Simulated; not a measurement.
# Sb4Se2, a composed functional: a self-consistent calculation at fixed positions

Program: an electronic-structure code (development build), plane waves with its own PAW datasets. The cell is a known structure type with other elements put in, at an estimated volume. It was generated, and needn't be a real material.

## Input

Lengths are in Å, energies in eV and positions fractional. Keys for the starting density, mixing and convergence are left out.

```yaml
crystal:
  lattice:
    - [6.324785, 0.0, 0.0]
    - [0.0, 7.117522, 0.0]
    - [0.0, 0.0, 3.419149]
  atoms:
    - { symbol: Sb, position: [0.18, 0.36, 0.0] }
    - { symbol: Sb, position: [0.82, 0.64, 0.0] }
    - { symbol: Sb, position: [0.68, 0.14, 0.5] }
    - { symbol: Sb, position: [0.32, 0.86, 0.5] }
    - { symbol: Se, position: [0.0, 0.0, 0.0] }
    - { symbol: Se, position: [0.5, 0.5, 0.5] }
kpoints:
  mp_grid: { grid: [3, 3, 5], shift: [0.5, 0.0, 0.0] }
magnetization:
  spin_polarized: false
scf:
  occupations: { method: fermi_dirac }
  lower_state_search: "off"
hamiltonian:
  pseudopotentials: { kind: paw }
  xc: { exchange: { b88: 0.68, slater: 0.32 }, correlation: pbe }
basis:
  ecutwfc: 420
```

## Result

- Free energy: -36602.2899 eV per cell, -6100.3816 eV per atom (its zero depends on the PAW datasets)
- Energy extrapolated to zero smearing: -36602.2297 eV per cell
- Valence electrons: 92
- k-points at the start of the run: 12
- Spin: not polarised

Electrons near each atom are the smooth valence density's integral over a sphere (radii in Å: Sb 1.40, Se 1.40). The spheres may overlap, only waves up to 11 Å⁻¹ are summed, and the values aren't ionic charges.

| Atom | Electrons |
|---|---|
| Sb 1 | 12.98 |
| Sb 2 | 12.98 |
| Sb 3 | 12.98 |
| Sb 4 | 12.98 |
| Se 5 | 15.03 |
| Se 6 | 15.03 |

Long-wave Fourier components of the smooth valence density, as its integral over the cell times exp(-iG·r), in electrons:

| h k l | d, Å | Re | Im |
|---|---|---|---|
| 1 1 0 | 4.728 | 14.1 | 0.00 |
| 1 -1 0 | 4.728 | 14.1 | 0.00 |
| 0 2 0 | 3.559 | 16.4 | 0.00 |
| 2 0 0 | 3.162 | -1.05 | 0.00 |
| 1 2 0 | 3.102 | 32.2 | 0.00 |
| 1 -2 0 | 3.102 | -32.2 | 0.00 |
| 0 1 1 | 3.082 | -0.93 | 0.00 |
| 0 1 -1 | 3.082 | -0.93 | 0.00 |
| 1 0 1 | 3.008 | 36.7 | 0.00 |
| 1 0 -1 | 3.008 | 36.7 | 0.00 |
| 2 1 0 | 2.890 | -20.3 | 0.00 |
| 2 -1 0 | 2.890 | 20.3 | 0.00 |
| 1 1 1 | 2.771 | -23.0 | 0.00 |
| 1 1 -1 | 2.771 | -23.0 | 0.00 |

This state isn't known to be the ground state.
